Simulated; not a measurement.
# Os4Th2, PBE: a self-consistent calculation at fixed positions

Program: an electronic-structure code (development build), plane waves with its own PAW datasets. The cell matches entry 1523003 of the Crystallography Open Database, at 0.995 times its volume per atom.

## Input

Lengths are in Å, energies in eV and positions fractional. Keys for the starting density, mixing and convergence are left out.

```yaml
crystal:
  lattice:
    - [0.0, 3.850734, 3.850734]
    - [3.850734, 0.0, 3.850734]
    - [3.850734, 3.850734, 0.0]
  atoms:
    - { symbol: Os, position: [0.625, 0.625, 0.625] }
    - { symbol: Os, position: [0.125, 0.625, 0.625] }
    - { symbol: Os, position: [0.625, 0.625, 0.125] }
    - { symbol: Os, position: [0.625, 0.125, 0.625] }
    - { symbol: Th, position: [0.0, 0.0, 0.0] }
    - { symbol: Th, position: [0.25, 0.25, 0.25] }
kpoints:
  mp_grid: { grid: [4, 4, 4], shift: [0.0, 0.0, 0.0] }
magnetization:
  spin_polarized: false
scf:
  occupations: { method: fermi_dirac }
  lower_state_search: "off"
hamiltonian:
  pseudopotentials: { kind: paw }
  xc: pbe
basis:
  ecutwfc: 420
```

## Result

- Free energy: -72007.0208 eV per cell, -12001.1701 eV per atom (its zero depends on the PAW datasets)
- Energy extrapolated to zero smearing: -72006.9338 eV per cell
- Valence electrons: 88
- k-points at the start of the run: 8
- Spin: not polarised

Electrons near each atom are the smooth valence density's integral over a sphere (radii in Å: Os 1.40, Th 1.40). The spheres may overlap, only waves up to 11 Å⁻¹ are summed, and the values aren't ionic charges.

| Atom | Electrons |
|---|---|
| Os 1 | 14.97 |
| Os 2 | 14.97 |
| Os 3 | 14.97 |
| Os 4 | 14.97 |
| Th 5 | 8.73 |
| Th 6 | 8.73 |

Long-wave Fourier components of the smooth valence density, as its integral over the cell times exp(-iG·r), in electrons:

| h k l | d, Å | Re | Im |
|---|---|---|---|
| 0 1 0 | 4.446 | -10.3 | 10.3 |
| 1 0 0 | 4.446 | -10.3 | 10.3 |
| 0 0 1 | 4.446 | -10.3 | 10.3 |
| 1 1 1 | 4.446 | -10.3 | -10.3 |
| 1 -1 0 | 2.723 | 5.98 | 0.00 |
| 0 1 -1 | 2.723 | 5.98 | 0.00 |
| 1 0 -1 | 2.723 | 5.98 | 0.00 |
| 1 2 1 | 2.723 | 5.98 | 0.00 |
| 2 1 1 | 2.723 | 5.98 | 0.00 |
| 1 1 2 | 2.723 | 5.98 | 0.00 |
| 0 2 1 | 2.322 | 11.2 | 11.2 |
| 1 1 -1 | 2.322 | 11.2 | -11.2 |
| 1 2 0 | 2.322 | 11.2 | 11.2 |
| 1 -1 1 | 2.322 | 11.2 | -11.2 |

This state isn't known to be the ground state.
